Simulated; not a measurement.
# W4Cd2As4, r2SCAN: a self-consistent calculation at fixed positions

Program: an electronic-structure code (development build), plane waves with its own PAW datasets. The cell is a known structure type with other elements put in, at an estimated volume. It was generated, and needn't be a real material.

## Input

Lengths are in Å, energies in eV and positions fractional. Keys for the starting density, mixing and convergence are left out.

```yaml
crystal:
  lattice:
    - [4.039078, 0.0, 0.0]
    - [2.019539, -7.6786, 0.0]
    - [0.0, 0.0, -6.894115]
  atoms:
    - { symbol: W, position: [0.29708, 0.40584, 0.39476] }
    - { symbol: W, position: [0.70292, 0.59416, 0.89476] }
    - { symbol: W, position: [0.46603, 0.06794, 0.73448] }
    - { symbol: W, position: [0.53397, 0.93206, 0.23448] }
    - { symbol: Cd, position: [0.09575, 0.8085, 0.57788] }
    - { symbol: Cd, position: [0.90425, 0.1915, 0.07788] }
    - { symbol: As, position: [0.06294, 0.87412, 0.94128] }
    - { symbol: As, position: [0.93706, 0.12588, 0.44128] }
    - { symbol: As, position: [0.32509, 0.34982, 0.98596] }
    - { symbol: As, position: [0.67491, 0.65018, 0.48596] }
kpoints:
  mp_grid: { grid: [5, 3, 3], shift: [0.5, 0.0, 0.0] }
magnetization:
  spin_polarized: false
scf:
  occupations: { method: fermi_dirac, width: 0.0321 }
  lower_state_search: "off"
hamiltonian:
  pseudopotentials: { kind: paw }
  xc: r2scan
basis:
  ecutwfc: 500
```

## Result

- Free energy: -77569.2085 eV per cell, -7756.9209 eV per atom (its zero depends on the PAW datasets)
- Energy extrapolated to zero smearing: -77569.1942 eV per cell
- Valence electrons: 156
- k-points at the start of the run: 16
- Spin: not polarised

Electrons near each atom are the smooth valence density's integral over a sphere (radii in Å: W 1.40, Cd 1.40, As 1.40). The spheres may overlap, only waves up to 11 Å⁻¹ are summed, and the values aren't ionic charges.

| Atom | Electrons |
|---|---|
| W 1 | 11.93 |
| W 2 | 11.93 |
| W 3 | 12.03 |
| W 4 | 12.03 |
| Cd 5 | 19.07 |
| Cd 6 | 19.07 |
| As 7 | 14.15 |
| As 8 | 14.15 |
| As 9 | 14.27 |
| As 10 | 14.27 |

Long-wave Fourier components of the smooth valence density, as its integral over the cell times exp(-iG·r), in electrons:

| h k l | d, Å | Re | Im |
|---|---|---|---|
| 0 1 0 | 7.679 | 18.6 | 0.00 |
| 0 1 1 | 5.130 | -18.2 | -21.4 |
| 0 1 -1 | 5.130 | 18.2 | -21.4 |
| 1 0 0 | 3.906 | 12.8 | 0.00 |
| 1 1 0 | 3.906 | 12.8 | 0.00 |
| 0 2 0 | 3.839 | -11.4 | 0.00 |
| 0 0 2 | 3.447 | 41.5 | 7.17 |
| 1 0 1 | 3.399 | 6.19 | 0.24 |
| 1 0 -1 | 3.399 | -6.19 | 0.24 |
| 1 1 1 | 3.399 | -6.19 | -0.23 |
| 1 1 -1 | 3.399 | 6.19 | -0.23 |
| 0 2 1 | 3.354 | 2.89 | 12.6 |
| 0 2 -1 | 3.354 | -2.89 | 12.6 |
| 1 2 0 | 3.171 | 21.5 | 0.00 |

This state isn't known to be the ground state.
